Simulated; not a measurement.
# Co2B5V2, PBE: a self-consistent calculation at fixed positions

Program: an electronic-structure code (development build), plane waves with its own PAW datasets. The cell is a crystal's, with a point defect. It was generated, and needn't be a real material.

## Input

Lengths are in Å, energies in eV and positions fractional. Keys for the starting density, mixing and convergence are left out.

```yaml
crystal:
  lattice:
    - [3.101519, -0.008996, -0.006426]
    - [1.576728, -8.974662, 0.067918]
    - [0.0063, 0.024156, -3.003884]
  atoms:
    - { symbol: Co, position: [0.171805, 0.596406, 0.755653] }
    - { symbol: Co, position: [0.769366, 0.420695, 0.220884] }
    - { symbol: B, position: [0.367417, 0.307726, 0.269281] }
    - { symbol: V, position: [0.879066, 0.150283, 0.74588] }
    - { symbol: V, position: [0.099711, 0.864224, 0.240756] }
    - { symbol: B, position: [0.334158, 0.352624, 0.777063] }
    - { symbol: B, position: [0.666565, 0.653008, 0.250208] }
    - { symbol: B, position: [0.525847, 0.939735, 0.762705] }
    - { symbol: B, position: [0.494135, 0.048246, 0.197999] }
kpoints:
  mp_grid: { grid: [6, 2, 6], shift: [0.5, 0.5, 0.0] }
magnetization:
  spin_polarized: false
scf:
  occupations: { method: fermi_dirac }
  lower_state_search: "off"
hamiltonian:
  pseudopotentials: { kind: paw }
  xc: pbe
basis:
  ecutwfc: 420
```

## Result

- Free energy: -16857.9546 eV per cell, -1873.1061 eV per atom (its zero depends on the PAW datasets)
- Energy extrapolated to zero smearing: -16857.8367 eV per cell
- Valence electrons: 75
- k-points at the start of the run: 36
- Spin: not polarised

Electrons near each atom are the smooth valence density's integral over a sphere (radii in Å: Co 1.39, B 1.15, V 1.40). The spheres may overlap, only waves up to 11 Å⁻¹ are summed, and the values aren't ionic charges.

| Atom | Electrons |
|---|---|
| Co 1 | 16.90 |
| Co 2 | 17.70 |
| B 3 | 3.95 |
| V 4 | 12.46 |
| V 5 | 12.50 |
| B 6 | 3.63 |
| B 7 | 2.71 |
| B 8 | 3.22 |
| B 9 | 3.26 |

Long-wave Fourier components of the smooth valence density, as its integral over the cell times exp(-iG·r), in electrons:

| h k l | d, Å | Re | Im |
|---|---|---|---|
| 0 1 0 | 8.969 | -11.6 | -1.49 |
| 0 2 0 | 4.485 | 8.87 | 0.80 |
| 1 1 0 | 3.059 | 18.1 | 2.60 |
| 1 0 0 | 3.053 | 15.1 | 1.41 |
| 0 0 1 | 3.004 | 3.73 | -1.06 |
| 0 3 0 | 2.990 | -7.33 | 2.31 |
| 0 1 -1 | 2.862 | -1.41 | -0.82 |
| 0 1 1 | 2.834 | -2.00 | -0.04 |
| 1 2 0 | 2.760 | -8.49 | -1.55 |
| 1 -1 0 | 2.747 | -16.7 | -4.54 |
| 0 2 -1 | 2.514 | -29.9 | 4.53 |
| 0 2 1 | 2.477 | 33.0 | -0.74 |
| 1 3 0 | 2.353 | 13.1 | -0.06 |
| 1 -2 0 | 2.340 | 7.55 | 5.63 |

This state isn't known to be the ground state.
